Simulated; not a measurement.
# Ir2, a composed functional: a self-consistent calculation at fixed positions

Program: an electronic-structure code (development build), plane waves with its own PAW datasets. The cell is a known structure type with other elements put in, at an estimated volume. It was generated, and needn't be a real material.

## Input

Lengths are in Å, energies in eV and positions fractional. Keys for the starting density, mixing and convergence are left out.

```yaml
crystal:
  lattice:
    - [1.379864, 2.389992, 0.0]
    - [-1.379864, 2.389992, 0.0]
    - [0.0, 0.0, 4.36724]
  atoms:
    - { symbol: Ir, position: [0.33333, 0.33334, 0.25] }
    - { symbol: Ir, position: [0.66666, 0.66667, 0.75] }
kpoints:
  mp_grid: { grid: [5, 5, 3], shift: [0, 0, 0] }
magnetization:
  spin_polarized: false
scf:
  occupations: { method: fermi_dirac }
hamiltonian:
  pseudopotentials: { kind: paw }
  xc: { exchange: pbesol, correlation: pbesol, exx: { coeff: 0.349 } }
basis:
  ecutwfc: 420
```

## Result

The hybrid ran on the mesh above. Its free energy and density were then corrected to a 7×7×4 mesh, by adding the change that a PBEsol run showed between the two meshes.

- Free energy: -23700.2117 eV per cell, -11850.1058 eV per atom (its zero depends on the PAW datasets)
- Valence electrons: 34
- k-points at the start of the run: 10
- Spin: not polarised

Electrons near each atom are the smooth valence density's integral over a sphere (radii in Å: Ir 1.40). The spheres may overlap, only waves up to 11 Å⁻¹ are summed, and the values aren't ionic charges.

| Atom | Electrons |
|---|---|
| Ir 1 | 16.16 |
| Ir 2 | 16.16 |

Long-wave Fourier components of the smooth valence density, as its integral over the cell times exp(-iG·r), in electrons:

| h k l | d, Å | Re | Im |
|---|---|---|---|
| 0 1 0 | 2.390 | -7.53 | 0.00 |
| 1 0 0 | 2.390 | -7.53 | 0.00 |
| 1 1 0 | 2.390 | -7.53 | 0.00 |
| 0 0 2 | 2.184 | -13.1 | 0.00 |
| 0 1 1 | 2.097 | -10.6 | 0.00 |
| 0 1 -1 | 2.097 | 10.6 | 0.00 |
| 1 0 1 | 2.097 | -10.6 | 0.00 |
| 1 0 -1 | 2.097 | 10.6 | 0.00 |
| 1 1 1 | 2.097 | 10.6 | 0.00 |
| 1 1 -1 | 2.097 | -10.6 | 0.00 |
| 0 1 2 | 1.612 | 3.50 | 0.00 |
| 0 1 -2 | 1.612 | 3.50 | 0.00 |
| 1 0 2 | 1.612 | 3.50 | 0.00 |
| 1 0 -2 | 1.612 | 3.50 | 0.00 |

This state isn't known to be the ground state.
